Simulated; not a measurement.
# Co4Pr4Al2, PBE: a self-consistent calculation at fixed positions

Program: an electronic-structure code (development build), plane waves with its own PAW datasets. The cell is strained, with displaced atoms. It was generated, and needn't be a real material.

## Input

Lengths are in Å, energies in eV and positions fractional. Keys for the starting density, mixing and convergence are left out.

```yaml
crystal:
  lattice:
    - [4.900881, 2.863182, -0.001501]
    - [4.90119, -2.86371, 0.007268]
    - [1.898036, 0.011673, -7.696371]
  atoms:
    - { symbol: Co, position: [0.280824, 0.016052, 0.003996] }
    - { symbol: Co, position: [0.017878, 0.700881, 0.544359] }
    - { symbol: Co, position: [0.718814, 0.032188, 0.020857] }
    - { symbol: Co, position: [0.967396, 0.331336, 0.515392] }
    - { symbol: Pr, position: [0.493781, 0.216516, 0.654022] }
    - { symbol: Pr, position: [0.804701, 0.492466, 0.854026] }
    - { symbol: Pr, position: [0.481671, 0.778424, 0.358255] }
    - { symbol: Pr, position: [0.209551, 0.494103, 0.141079] }
    - { symbol: Al, position: [0.146477, 0.881371, 0.751124] }
    - { symbol: Al, position: [0.85404, 0.133383, 0.248546] }
kpoints:
  mp_grid: { grid: [4, 4, 3], shift: [0.0, 0.5, 0.0] }
magnetization:
  spin_polarized: false
scf:
  occupations: { method: fermi_dirac }
  lower_state_search: "off"
hamiltonian:
  pseudopotentials: { kind: paw }
  xc: pbe
basis:
  ecutwfc: 420
```

## Result

- Free energy: -49318.2782 eV per cell, -4931.8278 eV per atom (its zero depends on the PAW datasets)
- Energy extrapolated to zero smearing: -49317.4367 eV per cell
- Valence electrons: 126
- k-points at the start of the run: 24
- Spin: not polarised

Electrons near each atom are the smooth valence density's integral over a sphere (radii in Å: Co 1.39, Pr 1.40, Al 1.40). The spheres may overlap, only waves up to 11 Å⁻¹ are summed, and the values aren't ionic charges.

| Atom | Electrons |
|---|---|
| Co 1 | 16.53 |
| Co 2 | 16.62 |
| Co 3 | 16.59 |
| Co 4 | 16.55 |
| Pr 5 | 10.46 |
| Pr 6 | 10.47 |
| Pr 7 | 10.42 |
| Pr 8 | 10.44 |
| Al 9 | 2.09 |
| Al 10 | 2.05 |

Long-wave Fourier components of the smooth valence density, as the integral over the cell of the density times exp(-iG·r), in electrons:

| h k l | d, Å | Re | Im |
|---|---|---|---|
| 0 0 1 | 7.697 | 1.10 | 4.25 |
| 0 1 0 | 4.909 | 5.47 | -4.22 |
| 1 0 0 | 4.905 | 13.2 | -0.28 |
| 1 1 0 | 4.759 | -16.4 | 0.65 |
| 1 1 1 | 4.565 | 0.18 | -1.09 |
| 1 0 1 | 4.395 | -30.0 | 5.03 |
| 0 1 1 | 4.386 | 36.2 | -10.1 |
| 0 1 -1 | 3.930 | 20.3 | -2.02 |
| 1 0 -1 | 3.919 | -12.5 | -6.87 |
| 0 0 2 | 3.849 | 43.4 | -14.4 |
| 1 1 -1 | 3.674 | 2.75 | 3.55 |
| 1 1 2 | 3.418 | 22.1 | 1.72 |
| 1 0 2 | 3.232 | 11.8 | -7.49 |
| 0 1 2 | 3.223 | 9.01 | -4.14 |

This state isn't known to be the ground state. Spin polarisation was switched off, and a magnetic state may lie much lower.
